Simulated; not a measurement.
# S11Tl12B4, r2SCAN: a self-consistent calculation at fixed positions

Program: an electronic-structure code (development build), plane waves with its own PAW datasets. The cell is a crystal's, with a point defect. It was generated, and needn't be a real material.

## Input

Lengths are in Å, energies in eV and positions fractional. Keys for the starting density, mixing and convergence are left out.

```yaml
crystal:
  lattice:
    - [10.912096, 0.011167, 0.005062]
    - [0.009947, 9.729944, -0.010106]
    - [-0.945115, -0.007871, 6.640735]
  atoms:
    - { symbol: S, position: [0.338116, 0.248777, 0.441935] }
    - { symbol: S, position: [0.160465, 0.750343, 0.555658] }
    - { symbol: S, position: [0.661518, 0.751025, 0.563008] }
    - { symbol: Tl, position: [0.364418, 0.555936, 0.330515] }
    - { symbol: Tl, position: [0.866369, 0.55331, 0.32882] }
    - { symbol: Tl, position: [0.13721, 0.058209, 0.672457] }
    - { symbol: Tl, position: [0.631224, 0.058831, 0.669385] }
    - { symbol: Tl, position: [0.134751, 0.443335, 0.67089] }
    - { symbol: Tl, position: [0.634686, 0.442814, 0.668981] }
    - { symbol: Tl, position: [0.361791, 0.946275, 0.331132] }
    - { symbol: Tl, position: [0.865183, 0.948126, 0.325696] }
    - { symbol: B, position: [0.197711, 0.252198, 0.257032] }
    - { symbol: B, position: [0.699224, 0.253551, 0.251623] }
    - { symbol: B, position: [0.300308, 0.748638, 0.740063] }
    - { symbol: B, position: [0.802991, 0.748628, 0.745478] }
    - { symbol: S, position: [0.124241, 0.087222, 0.177825] }
    - { symbol: S, position: [0.623184, 0.089091, 0.173561] }
    - { symbol: S, position: [0.378385, 0.587015, 0.827969] }
    - { symbol: S, position: [0.878818, 0.583211, 0.826718] }
    - { symbol: S, position: [0.377918, 0.912964, 0.829472] }
    - { symbol: S, position: [0.87796, 0.911388, 0.827694] }
    - { symbol: S, position: [0.123359, 0.410893, 0.17466] }
    - { symbol: S, position: [0.62311, 0.413783, 0.172352] }
    - { symbol: Tl, position: [0.413508, 0.252075, 0.975641] }
    - { symbol: Tl, position: [0.909594, 0.250504, 0.974161] }
    - { symbol: Tl, position: [0.088711, 0.750443, 0.025795] }
    - { symbol: Tl, position: [0.58985, 0.748301, 0.027398] }
kpoints:
  mp_grid: { grid: [2, 2, 3], shift: [0.0, 0.0, 0.0] }
magnetization:
  spin_polarized: false
scf:
  occupations: { method: fermi_dirac, width: 0.089 }
  lower_state_search: "off"
hamiltonian:
  pseudopotentials: { kind: paw }
  xc: r2scan
total_charge: 1
basis:
  ecutwfc: 500
```

## Result

- Free energy: -148110.8090 eV per cell, -5485.5855 eV per atom (its zero depends on the PAW datasets)
- Energy extrapolated to zero smearing: -148110.7644 eV per cell
- Valence electrons: 233
- k-points at the start of the run: 8
- Spin: not polarised

Electrons near each atom are the smooth valence density's integral over a sphere (radii in Å: S 1.32, Tl 1.40, B 1.15). The spheres may overlap, only waves up to 11 Å⁻¹ are summed, and the values aren't ionic charges.

| Atom | Electrons |
|---|---|
| S 1 | 5.42 |
| S 2 | 5.42 |
| S 3 | 5.41 |
| Tl 4 | 11.14 |
| Tl 5 | 11.13 |
| Tl 6 | 11.14 |
| Tl 7 | 11.13 |
| Tl 8 | 11.14 |
| Tl 9 | 11.14 |
| Tl 10 | 11.15 |
| Tl 11 | 11.12 |
| B 12 | 3.29 |
| B 13 | 2.82 |
| B 14 | 3.17 |
| B 15 | 3.20 |
| S 16 | 5.43 |
| S 17 | 5.38 |
| S 18 | 5.42 |
| S 19 | 5.42 |
| S 20 | 5.40 |
| S 21 | 5.43 |
| S 22 | 5.47 |
| S 23 | 5.42 |
| Tl 24 | 11.14 |
| Tl 25 | 11.14 |
| Tl 26 | 11.15 |
| Tl 27 | 11.15 |

Long-wave Fourier components of the smooth valence density, as its integral over the cell times exp(-iG·r), in electrons:

| h k l | d, Å | Re | Im |
|---|---|---|---|
| 1 0 0 | 10.804 | -3.04 | -5.19 |
| 0 1 0 | 9.730 | -0.44 | 4.32 |
| 1 1 0 | 7.236 | -4.11 | 2.43 |
| 1 -1 0 | 7.224 | 3.98 | -3.51 |
| 0 0 1 | 6.641 | 5.62 | 1.56 |
| 1 0 -1 | 6.049 | 4.21 | 4.40 |
| 0 1 -1 | 5.491 | -0.15 | -3.65 |
| 0 1 1 | 5.480 | -0.15 | -4.17 |
| 2 0 0 | 5.402 | -4.61 | -4.44 |
| 1 0 1 | 5.333 | 1.06 | 5.04 |
| 1 1 -1 | 5.144 | 3.19 | -2.63 |
| 1 -1 -1 | 5.131 | -2.63 | 3.90 |
| 0 2 0 | 4.865 | 15.4 | -0.27 |
| 2 1 0 | 4.726 | -3.44 | -1.93 |

This state isn't known to be the ground state.
